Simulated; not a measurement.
# Pd8Bi8, r2SCAN: a self-consistent calculation at fixed positions

Program: an electronic-structure code (development build), plane waves with its own PAW datasets. The cell is strained, with displaced atoms. It was generated, and needn't be a real material.

## Input

Lengths are in Å, energies in eV and positions fractional. Keys for the starting density, mixing and convergence are left out.

```yaml
crystal:
  lattice:
    - [4.372724, 3.616561, 0.010936]
    - [4.403553, -3.653827, -0.008753]
    - [-0.002673, -0.029145, -10.820355]
  atoms:
    - { symbol: Pd, position: [0.106969, 0.85713, 0.729471] }
    - { symbol: Pd, position: [0.892727, 0.131081, 0.220504] }
    - { symbol: Pd, position: [0.660118, 0.371029, 0.734999] }
    - { symbol: Pd, position: [0.3577, 0.687242, 0.221535] }
    - { symbol: Pd, position: [0.39136, 0.173224, 0.561283] }
    - { symbol: Pd, position: [0.630519, 0.79859, 0.049547] }
    - { symbol: Pd, position: [0.869154, 0.549088, 0.549088] }
    - { symbol: Pd, position: [0.150958, 0.417435, 0.069963] }
    - { symbol: Bi, position: [0.106239, 0.906288, 0.006905] }
    - { symbol: Bi, position: [0.939463, 0.122968, 0.494631] }
    - { symbol: Bi, position: [0.644082, 0.364637, 0.004452] }
    - { symbol: Bi, position: [0.35675, 0.623269, 0.50955] }
    - { symbol: Bi, position: [0.404344, 0.181642, 0.286676] }
    - { symbol: Bi, position: [0.595864, 0.843037, 0.749211] }
    - { symbol: Bi, position: [0.824598, 0.549816, 0.259004] }
    - { symbol: Bi, position: [0.128671, 0.381186, 0.746737] }
kpoints:
  mp_grid: { grid: [3, 3, 2], shift: [0.5, 0.5, 0.5] }
magnetization:
  spin_polarized: false
scf:
  occupations: { method: methfessel_paxton, width: 0.0187 }
  lower_state_search: "off"
hamiltonian:
  pseudopotentials: { kind: paw }
  xc: r2scan
basis:
  ecutwfc: 500
```

## Result

- Free energy: -155174.6674 eV per cell, -9698.4167 eV per atom (its zero depends on the PAW datasets)
- Energy extrapolated to zero smearing: -155174.6672 eV per cell
- Valence electrons: 264
- k-points at the start of the run: 9
- Spin: not polarised

Electrons near each atom are the smooth valence density's integral over a sphere (radii in Å: Pd 1.40, Bi 1.40). The spheres may overlap, only waves up to 11 Å⁻¹ are summed, and the values aren't ionic charges.

| Atom | Electrons |
|---|---|
| Pd 1 | 17.35 |
| Pd 2 | 17.53 |
| Pd 3 | 17.44 |
| Pd 4 | 17.42 |
| Pd 5 | 17.51 |
| Pd 6 | 17.43 |
| Pd 7 | 17.54 |
| Pd 8 | 17.36 |
| Bi 9 | 12.85 |
| Bi 10 | 12.94 |
| Bi 11 | 12.92 |
| Bi 12 | 12.90 |
| Bi 13 | 12.83 |
| Bi 14 | 12.88 |
| Bi 15 | 13.05 |
| Bi 16 | 12.98 |

Long-wave Fourier components of the smooth valence density, as its integral over the cell times exp(-iG·r), in electrons:

| h k l | d, Å | Re | Im |
|---|---|---|---|
| 0 0 1 | 10.820 | -2.32 | -0.80 |
| 0 1 0 | 5.622 | -19.7 | -5.82 |
| 1 0 0 | 5.575 | 2.88 | 0.46 |
| 0 0 2 | 5.410 | -11.9 | -55.3 |
| 0 1 1 | 4.997 | -0.31 | 15.3 |
| 0 1 -1 | 4.981 | 4.12 | 14.9 |
| 1 0 -1 | 4.965 | 0.13 | 3.95 |
| 1 0 1 | 4.947 | -1.97 | 6.06 |
| 1 1 0 | 4.388 | 9.01 | -17.1 |
| 1 1 -1 | 4.067 | 10.2 | 3.44 |
| 1 1 1 | 4.066 | 0.49 | -3.01 |
| 0 1 2 | 3.906 | -1.08 | 9.45 |
| 1 0 -2 | 3.891 | 4.95 | 0.56 |
| 0 1 -2 | 3.891 | -6.67 | -10.7 |

This state isn't known to be the ground state.
